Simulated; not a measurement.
# Ni2F4, r2SCAN: a self-consistent calculation at fixed positions

Program: an electronic-structure code (development build), plane waves with its own PAW datasets. The cell matches entry 9009077 of the Crystallography Open Database, at 0.997 times its volume per atom.

## Input

Lengths are in Å, energies in eV and positions fractional. Keys for the starting density, mixing and convergence are left out.

```yaml
crystal:
  lattice:
    - [4.64628888, 0.0, 0.0]
    - [0.0, 4.64628888, 0.0]
    - [0.0, 0.0, 3.0807415]
  atoms:
    - { symbol: Ni, position: [0.0, 0.0, 0.0], spin: 2.0 }
    - { symbol: Ni, position: [0.5, 0.5, 0.5], spin: -2.0 }
    - { symbol: F, position: [0.302, 0.302, 0.0], spin: 0.0 }
    - { symbol: F, position: [0.198, 0.802, 0.5], spin: 0.0 }
    - { symbol: F, position: [0.698, 0.698, 0.0], spin: 0.0 }
    - { symbol: F, position: [0.802, 0.198, 0.5], spin: 0.0 }
kpoints:
  mp_grid: { grid: [4, 4, 6], shift: [0.5, 0.5, 0.0] }
magnetization:
  spin_polarized: true
scf:
  occupations: { method: fermi_dirac, width: 0.0484 }
hamiltonian:
  pseudopotentials: { kind: paw }
  xc: r2scan
basis:
  ecutwfc: 500
```

## Result

- Free energy: -14931.5353 eV per cell, -2488.5892 eV per atom (its zero depends on the PAW datasets)
- Energy extrapolated to zero smearing: -14931.5353 eV per cell
- Valence electrons: 64
- k-points at the start of the run: 24
- Spin: collinear
- Total spin moment of the cell: about 0.0 μB

Electrons near each atom are the smooth valence density's integral over a sphere (radii in Å: Ni 1.38, F 0.96). The spheres may overlap, only waves up to 11 Å⁻¹ are summed, and the values aren't ionic charges. The spin moments are the program's own, from other spheres that don't overlap.

| Atom | Electrons | Spin moment, μB |
|---|---|---|
| Ni 1 | 17.58 | 1.70 |
| Ni 2 | 17.58 | -1.70 |
| F 3 | 6.76 | -0.04 |
| F 4 | 6.76 | 0.04 |
| F 5 | 6.76 | -0.04 |
| F 6 | 6.76 | 0.04 |

Long-wave Fourier components of the smooth valence density, as its integral over the cell times exp(-iG·r), in electrons:

| h k l | d, Å | Re | Im |
|---|---|---|---|
| 1 1 0 | 3.285 | 30.1 | 0.00 |
| 1 -1 0 | 3.285 | 30.1 | 0.00 |
| 0 1 1 | 2.568 | 18.4 | 0.00 |
| 0 1 -1 | 2.568 | 18.4 | 0.00 |
| 1 0 1 | 2.568 | 18.4 | 0.00 |
| 1 0 -1 | 2.568 | 18.4 | 0.00 |
| 0 2 0 | 2.323 | 8.80 | 0.00 |
| 2 0 0 | 2.323 | 8.80 | 0.00 |
| 1 1 1 | 2.247 | -16.1 | 0.00 |
| 1 1 -1 | 2.247 | -16.1 | 0.00 |
| 1 -1 1 | 2.247 | 16.1 | 0.00 |
| 1 -1 -1 | 2.247 | 16.1 | 0.00 |
| 1 2 0 | 2.078 | 9.60 | 0.00 |
| 1 -2 0 | 2.078 | -9.60 | 0.00 |

This state isn't known to be the ground state.
